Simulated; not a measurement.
# Cl6Os2, r2SCAN with spin-orbit coupling: a self-consistent calculation at fixed positions

Program: an electronic-structure code (development build), plane waves with its own PAW datasets. The cell is a known structure type with other elements put in, at an estimated volume. It was generated, and needn't be a real material.

## Input

Lengths are in Å, energies in eV and positions fractional. Keys for the starting density, mixing and convergence are left out.

```yaml
crystal:
  lattice:
    - [6.135782, 0.0, 0.0]
    - [-3.067891, 5.313748, 0.0]
    - [0.0, 0.0, 5.662951]
  atoms:
    - { symbol: Cl, position: [0.31, 0.0, 0.25] }
    - { symbol: Cl, position: [0.31, 0.31, 0.75] }
    - { symbol: Cl, position: [0.0, 0.31, 0.25] }
    - { symbol: Cl, position: [0.69, 0.0, 0.75] }
    - { symbol: Cl, position: [0.69, 0.69, 0.25] }
    - { symbol: Cl, position: [0.0, 0.69, 0.75] }
    - { symbol: Os, position: [0.0, 0.0, 0.0], spin: 2, spin_axis: [0.0, 0.0, 1.0] }
    - { symbol: Os, position: [0.0, 0.0, 0.5], spin: 2, spin_axis: [0.0, 0.0, 1.0] }
kpoints:
  mp_grid: { grid: [4, 4, 3], shift: [0.0, 0.0, 0.5] }
magnetization:
  noncollinear: true
  spin_orbit: true
scf:
  occupations: { method: fermi_dirac }
hamiltonian:
  pseudopotentials: { kind: paw_fr }
  xc: r2scan
basis:
  ecutwfc: 500
```

## Result

- Free energy: -29249.3458 eV per cell, -3656.1682 eV per atom (its zero depends on the PAW datasets)
- Energy extrapolated to zero smearing: -29249.2750 eV per cell
- Valence electrons: 74
- k-points at the start of the run: 8
- Spin: spinor wavefunctions, with every site's spin moment under 0.01 μB

Electrons near each atom are the smooth valence density's integral over a sphere (radii in Å: Cl 1.28, Os 1.40). The spheres may overlap, only waves up to 11 Å⁻¹ are summed, and the values aren't ionic charges.

| Atom | Electrons |
|---|---|
| Cl 1 | 6.31 |
| Cl 2 | 6.31 |
| Cl 3 | 6.31 |
| Cl 4 | 6.31 |
| Cl 5 | 6.31 |
| Cl 6 | 6.31 |
| Os 7 | 14.97 |
| Os 8 | 14.97 |

Long-wave Fourier components of the smooth valence density, as its integral over the cell times exp(-iG·r), in electrons:

| h k l | d, Å | Re | Im |
|---|---|---|---|
| 0 1 0 | 5.314 | 29.0 | 0.00 |
| 1 0 0 | 5.314 | 29.0 | 0.00 |
| 1 -1 0 | 5.314 | 29.0 | 0.00 |
| 1 1 0 | 3.068 | 8.09 | 0.00 |
| 1 -2 0 | 3.068 | 8.09 | 0.00 |
| 2 -1 0 | 3.068 | 8.09 | 0.00 |
| 0 0 2 | 2.832 | -2.21 | 0.00 |
| 1 1 1 | 2.697 | -14.8 | 0.00 |
| 1 1 -1 | 2.697 | 14.8 | 0.00 |
| 1 -2 1 | 2.697 | -14.8 | 0.00 |
| 1 -2 -1 | 2.697 | 14.8 | 0.00 |
| 2 -1 1 | 2.697 | 14.8 | 0.00 |
| 2 -1 -1 | 2.697 | -14.8 | 0.00 |
| 0 2 0 | 2.657 | 12.8 | 0.00 |

This state isn't known to be the ground state.
